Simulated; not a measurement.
# F4Ti, B3LYP: a self-consistent calculation at fixed positions

Program: an electronic-structure code (development build), plane waves with its own PAW datasets. The cell is a known structure type with other elements put in, at an estimated volume. It was generated, and needn't be a real material.

## Input

Lengths are in Å, energies in eV and positions fractional. Keys for the starting density, mixing and convergence are left out.

```yaml
crystal:
  lattice:
    - [0.0, 3.86208278, 0.0]
    - [3.86208278, 0.0, 0.0]
    - [1.93104188, 1.93104188, -3.65110995]
  atoms:
    - { symbol: F, position: [0.245, 0.245, 0.51] }
    - { symbol: F, position: [0.755, 0.755, 0.49] }
    - { symbol: F, position: [0.5, 0.0, 0.0] }
    - { symbol: F, position: [0.0, 0.5, 0.0] }
    - { symbol: Ti, position: [0.0, 0.0, 0.0], spin: 1.0 }
kpoints:
  mp_grid: { grid: [3, 3, 3], shift: [0, 0, 0] }
magnetization:
  spin_polarized: true
scf:
  occupations: { method: fermi_dirac }
hamiltonian:
  pseudopotentials: { kind: paw }
  xc: b3lyp
basis:
  ecutwfc: 420
```

## Result

The hybrid ran on the mesh above. Its free energy and density were then corrected to a 5×5×5 mesh, by adding the change that a BLYP run showed between the two meshes.

- Free energy: -5754.3045 eV per cell, -1150.8609 eV per atom (its zero depends on the PAW datasets)
- Valence electrons: 40
- k-points at the start of the run: 6
- Spin: collinear, with every site's spin moment under 0.01 μB

Electrons near each atom are the smooth valence density's integral over a sphere (radii in Å: F 0.96, Ti 1.40). The spheres may overlap, only waves up to 11 Å⁻¹ are summed, and the values aren't ionic charges.

| Atom | Electrons |
|---|---|
| F 1 | 6.75 |
| F 2 | 6.75 |
| F 3 | 6.79 |
| F 4 | 6.79 |
| Ti 5 | 12.23 |

Long-wave Fourier components of the smooth valence density, as the integral over the cell of the density times exp(-iG·r), in electrons:

| h k l | d, Å | Re | Im |
|---|---|---|---|
| 0 0 1 | 3.651 | 7.82 | 0.00 |
| 0 1 0 | 3.414 | 8.00 | 0.00 |
| 0 1 1 | 3.414 | 8.00 | 0.00 |
| 1 0 0 | 3.414 | 8.00 | 0.00 |
| 1 0 1 | 3.414 | 8.00 | 0.00 |
| 1 1 1 | 2.731 | 6.53 | 0.00 |
| 1 -1 0 | 2.731 | 6.53 | 0.00 |
| 1 1 0 | 2.187 | -12.3 | 0.00 |
| 1 1 2 | 2.187 | -12.3 | 0.00 |
| 1 -1 1 | 2.187 | -12.3 | 0.00 |
| 1 -1 -1 | 2.187 | -12.3 | 0.00 |
| 0 1 -1 | 2.059 | 3.98 | 0.00 |
| 1 0 -1 | 2.059 | 3.98 | 0.00 |
| 0 1 2 | 2.059 | 3.98 | 0.00 |

This state isn't known to be the ground state. A hybrid can settle in a wrong state on a partly filled d or f shell, so these values are doubtful.
